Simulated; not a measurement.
# CaMgC2O6, a composed functional: a self-consistent calculation at fixed positions

Program: an electronic-structure code (development build), plane waves with its own PAW datasets. The cell is strained, with displaced atoms. It was generated, and needn't be a real material.

## Input

Lengths are in Å, energies in eV and positions fractional. Keys for the starting density, mixing and convergence are left out.

```yaml
crystal:
  lattice:
    - [2.436514, 4.198377, -0.028967]
    - [-2.425066, 4.191768, -0.050016]
    - [0.019685, -2.847625, 5.41042]
  atoms:
    - { symbol: Ca, position: [0.000635, 0.010203, 0.00171] }
    - { symbol: Mg, position: [0.483921, 0.505417, 0.49269] }
    - { symbol: C, position: [0.238423, 0.254233, 0.724287] }
    - { symbol: C, position: [0.754491, 0.769345, 0.275057] }
    - { symbol: O, position: [0.492594, 0.972087, 0.732838] }
    - { symbol: O, position: [0.283336, 0.488974, 0.733195] }
    - { symbol: O, position: [0.954885, 0.278971, 0.733497] }
    - { symbol: O, position: [0.503777, 0.047591, 0.262416] }
    - { symbol: O, position: [0.717426, 0.514906, 0.256364] }
    - { symbol: O, position: [0.028749, 0.71217, 0.259947] }
kpoints:
  mp_grid: { grid: [5, 5, 4], shift: [0.5, 0.5, 0.0] }
magnetization:
  spin_polarized: false
scf:
  occupations: { method: gaussian, width: 0.1716 }
  lower_state_search: "off"
hamiltonian:
  pseudopotentials: { kind: paw }
  xc: { exchange: { pbe: 0.67, b88: 0.33 }, correlation: pbe }
basis:
  ecutwfc: 420
```

## Result

- Free energy: -7658.6702 eV per cell, -765.8670 eV per atom (its zero depends on the PAW datasets)
- Energy extrapolated to zero smearing: -7658.6702 eV per cell
- Valence electrons: 64
- k-points at the start of the run: 51
- Spin: not polarised

Electrons near each atom are the smooth valence density's integral over a sphere (radii in Å: Ca 1.40, Mg 1.40, C 1.06, O 0.95). The spheres may overlap, only waves up to 11 Å⁻¹ are summed, and the values aren't ionic charges.

| Atom | Electrons |
|---|---|
| Ca 1 | 8.48 |
| Mg 2 | 9.38 |
| C 3 | 5.87 |
| C 4 | 6.07 |
| O 5 | 5.95 |
| O 6 | 6.06 |
| O 7 | 5.90 |
| O 8 | 5.99 |
| O 9 | 6.00 |
| O 10 | 6.05 |

Long-wave Fourier components of the smooth valence density, as the integral over the cell of the density times exp(-iG·r), in electrons:

| h k l | d, Å | Re | Im |
|---|---|---|---|
| 0 0 1 | 5.383 | -4.43 | -0.53 |
| 1 1 -1 | 4.079 | -2.73 | -1.55 |
| 1 0 0 | 4.073 | -3.12 | -0.39 |
| 0 1 0 | 4.049 | -3.18 | -0.76 |
| 0 1 -1 | 3.753 | 1.15 | -0.81 |
| 1 0 -1 | 3.737 | 1.87 | 0.75 |
| 1 1 0 | 3.694 | 1.23 | 0.77 |
| 1 1 -2 | 2.937 | 24.0 | -1.11 |
| 1 0 1 | 2.912 | 23.3 | 1.13 |
| 0 1 1 | 2.887 | 23.3 | 0.01 |
| 0 0 2 | 2.692 | -16.3 | -0.62 |
| 0 1 -2 | 2.582 | 2.19 | 0.60 |
| 1 0 -2 | 2.565 | 1.83 | -0.37 |
| 1 1 1 | 2.536 | 1.84 | -0.64 |

This state isn't known to be the ground state.
